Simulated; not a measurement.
# Lu2I2O2, a composed functional: a self-consistent calculation at fixed positions

Program: an electronic-structure code (development build), plane waves with its own PAW datasets. The cell is a known structure type with other elements put in, at an estimated volume, with no exact symmetry. It was generated, and needn't be a real material.

## Input

Lengths are in Å, energies in eV and positions fractional. Keys for the starting density, mixing and convergence are left out.

```yaml
crystal:
  lattice:
    - [3.66120406, -0.02965282, -0.1024938]
    - [-0.02965282, 3.73796798, 0.09700427]
    - [-0.24408969, 0.23101487, 9.01962618]
  atoms:
    - { symbol: Lu, position: [0.719252, 0.732359, 0.383451] }
    - { symbol: Lu, position: [0.255001, 0.254768, 0.60954] }
    - { symbol: I, position: [0.249106, 0.269031, 0.172748] }
    - { symbol: I, position: [0.759695, 0.680411, 0.818826] }
    - { symbol: O, position: [0.785126, 0.2373, 0.488224] }
    - { symbol: O, position: [0.222023, 0.743242, 0.481526] }
kpoints:
  mp_grid: { grid: [5, 5, 2], shift: [0.5, 0.5, 0.5] }
magnetization:
  spin_polarized: false
scf:
  occupations: { method: fermi_dirac, width: 0.065 }
  lower_state_search: "off"
hamiltonian:
  pseudopotentials: { kind: paw }
  xc:
    exchange: { pbe: { weight: 1.0, kappa: 0.576, mu: 0.1779 } }
    correlation: lda
basis:
  ecutwfc: 420
```

## Result

- Free energy: -45716.0296 eV per cell, -7619.3383 eV per atom (its zero depends on the PAW datasets)
- Energy extrapolated to zero smearing: -45716.0296 eV per cell
- Valence electrons: 96
- k-points at the start of the run: 25
- Spin: not polarised

Electrons near each atom are the smooth valence density's integral over a sphere (radii in Å: Lu 1.40, I 1.40, O 0.95). The spheres may overlap, only waves up to 11 Å⁻¹ are summed, and the values aren't ionic charges.

| Atom | Electrons |
|---|---|
| Lu 1 | 23.50 |
| Lu 2 | 23.27 |
| I 3 | 15.24 |
| I 4 | 15.23 |
| O 5 | 5.93 |
| O 6 | 5.93 |

Long-wave Fourier components of the smooth valence density, as its integral over the cell times exp(-iG·r), in electrons:

| h k l | d, Å | Re | Im |
|---|---|---|---|
| 0 0 1 | 9.000 | -33.4 | -1.58 |
| 0 0 2 | 4.500 | 0.67 | 1.44 |
| 0 1 0 | 3.734 | -9.04 | -1.14 |
| 1 0 0 | 3.657 | -1.52 | -0.41 |
| 0 1 1 | 3.513 | 3.99 | -2.58 |
| 1 0 -1 | 3.454 | -1.81 | -2.19 |
| 0 1 -1 | 3.389 | -5.79 | 1.78 |
| 1 0 1 | 3.325 | 4.87 | 2.59 |
| 0 0 3 | 3.000 | -10.3 | -2.99 |
| 0 1 2 | 2.948 | -45.8 | -5.42 |
| 1 0 -2 | 2.917 | 49.4 | -0.33 |
| 0 1 -2 | 2.804 | 50.6 | 1.69 |
| 1 0 2 | 2.765 | -45.8 | -4.13 |
| 1 -1 0 | 2.631 | 40.3 | -1.19 |

This state isn't known to be the ground state.
